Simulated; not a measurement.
# W8, r2SCAN: a self-consistent calculation at fixed positions

Program: an electronic-structure code (development build), plane waves with its own PAW datasets. The cell is disordered. It was generated, and needn't be a real material.

## Input

Lengths are in Å, energies in eV and positions fractional. Keys for the starting density, mixing and convergence are left out.

```yaml
crystal:
  lattice:
    - [5.866912, -0.785654, 0.911617]
    - [0.178231, 5.128102, -0.998395]
    - [0.298386, 0.598803, 4.974812]
  atoms:
    - { symbol: W, position: [0.37628, 0.477426, 0.973152] }
    - { symbol: W, position: [0.910747, 0.596634, 0.881555] }
    - { symbol: W, position: [0.303528, 0.922585, 0.771773] }
    - { symbol: W, position: [0.639016, 0.645382, 0.500369] }
    - { symbol: W, position: [0.098865, 0.759267, 0.342297] }
    - { symbol: W, position: [0.735449, 0.161895, 0.630191] }
    - { symbol: W, position: [0.243321, 0.32785, 0.492847] }
    - { symbol: W, position: [0.977629, 0.165081, 0.113573] }
kpoints:
  mp_grid: { grid: [3, 4, 4], shift: [0.0, 0.5, 0.5] }
magnetization:
  spin_polarized: false
scf:
  occupations: { method: fermi_dirac }
  lower_state_search: "off"
hamiltonian:
  pseudopotentials: { kind: paw }
  xc: r2scan
basis:
  ecutwfc: 500
```

## Result

- Free energy: -83170.0199 eV per cell, -10396.2525 eV per atom (its zero depends on the PAW datasets)
- Energy extrapolated to zero smearing: -83169.8790 eV per cell
- Valence electrons: 112
- k-points at the start of the run: 24
- Spin: not polarised

Electrons near each atom are the smooth valence density's integral over a sphere (radii in Å: W 1.40). The spheres may overlap, only waves up to 11 Å⁻¹ are summed, and the values aren't ionic charges.

| Atom | Electrons |
|---|---|
| W 1 | 12.55 |
| W 2 | 12.46 |
| W 3 | 12.64 |
| W 4 | 12.51 |
| W 5 | 12.55 |
| W 6 | 12.40 |
| W 7 | 12.54 |
| W 8 | 12.50 |

Long-wave Fourier components of the smooth valence density, as its integral over the cell times exp(-iG·r), in electrons:

| h k l | d, Å | Re | Im |
|---|---|---|---|
| 1 0 0 | 5.838 | 10.6 | -9.26 |
| 0 1 0 | 5.181 | -10.1 | 1.04 |
| 0 0 1 | 4.919 | -6.70 | 11.2 |
| 1 0 1 | 4.164 | 3.58 | -17.0 |
| 1 -1 0 | 4.113 | 4.74 | 0.64 |
| 1 1 0 | 3.674 | 6.15 | -0.87 |
| 0 1 -1 | 3.655 | -3.60 | -3.16 |
| 0 1 1 | 3.486 | -3.13 | -0.19 |
| 1 0 -1 | 3.457 | 11.2 | 6.89 |
| 1 -1 1 | 3.456 | 4.49 | -10.3 |
| 1 1 1 | 3.070 | 8.44 | -7.00 |
| 1 -1 -1 | 2.922 | -7.52 | 10.5 |
| 2 0 0 | 2.919 | -8.51 | 4.16 |
| 1 1 -1 | 2.832 | 0.14 | 3.62 |

This state isn't known to be the ground state.
